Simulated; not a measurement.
# Pb6P3, r2SCAN: a self-consistent calculation at fixed positions

Program: an electronic-structure code (development build), plane waves with its own PAW datasets. The cell is a known structure type with other elements put in, then strained and with its atoms displaced. It was generated, and needn't be a real material.

## Input

Lengths are in Å, energies in eV and positions fractional. Keys for the starting density, mixing and convergence are left out.

```yaml
crystal:
  lattice:
    - [7.265918, -0.1932, -0.130071]
    - [-3.800275, 6.061451, 0.025153]
    - [-0.073932, -0.026176, 4.21605]
  atoms:
    - { symbol: Pb, position: [0.731136, 0.98985, 0.018734] }
    - { symbol: Pb, position: [0.000303, 0.735984, 0.993157] }
    - { symbol: Pb, position: [0.251017, 0.256746, 0.012954] }
    - { symbol: P, position: [0.337202, 0.669484, 0.133522] }
    - { symbol: P, position: [0.669178, 0.329341, 0.866312] }
    - { symbol: Pb, position: [0.408298, 0.00575, 0.491532] }
    - { symbol: Pb, position: [0.003791, 0.401303, 0.512305] }
    - { symbol: Pb, position: [0.589473, 0.588104, 0.49636] }
    - { symbol: P, position: [0.00377, 0.011208, 0.510316] }
kpoints:
  mp_grid: { grid: [3, 3, 4], shift: [0.5, 0.0, 0.0] }
magnetization:
  spin_polarized: false
scf:
  occupations: { method: fermi_dirac, width: 0.0332 }
  lower_state_search: "off"
hamiltonian:
  pseudopotentials: { kind: paw }
  xc: r2scan
basis:
  ecutwfc: 500
```

## Result

- Free energy: -73795.5882 eV per cell, -8199.5098 eV per atom (its zero depends on the PAW datasets)
- Energy extrapolated to zero smearing: -73795.5789 eV per cell
- Valence electrons: 99
- k-points at the start of the run: 19
- Spin: not polarised

Electrons near each atom are the smooth valence density's integral over a sphere (radii in Å: Pb 1.40, P 1.39). The spheres may overlap, only waves up to 11 Å⁻¹ are summed, and the values aren't ionic charges.

| Atom | Electrons |
|---|---|
| Pb 1 | 12.28 |
| Pb 2 | 12.24 |
| Pb 3 | 12.28 |
| P 4 | 4.75 |
| P 5 | 4.72 |
| Pb 6 | 12.21 |
| Pb 7 | 12.18 |
| Pb 8 | 12.20 |
| P 9 | 4.66 |

Long-wave Fourier components of the smooth valence density, as its integral over the cell times exp(-iG·r), in electrons:

| h k l | d, Å | Re | Im |
|---|---|---|---|
| 1 -1 0 | 6.353 | 2.69 | 0.94 |
| 1 0 0 | 6.050 | 2.18 | -0.54 |
| 0 1 0 | 5.958 | 2.48 | -0.64 |
| 0 0 1 | 4.214 | 0.97 | -1.35 |
| 2 -1 0 | 3.627 | -12.9 | -0.87 |
| 1 -2 0 | 3.567 | -13.7 | 1.03 |
| 1 -1 -1 | 3.551 | 4.89 | 1.05 |
| 1 0 -1 | 3.520 | 12.4 | -1.66 |
| 1 -1 1 | 3.474 | 12.3 | -0.88 |
| 0 1 -1 | 3.464 | 6.68 | 3.12 |
| 0 1 1 | 3.417 | 11.6 | -0.22 |
| 1 1 0 | 3.406 | -14.2 | 0.17 |
| 1 0 1 | 3.399 | 6.58 | 2.14 |
| 2 -2 0 | 3.177 | 5.11 | 1.10 |

This state isn't known to be the ground state.
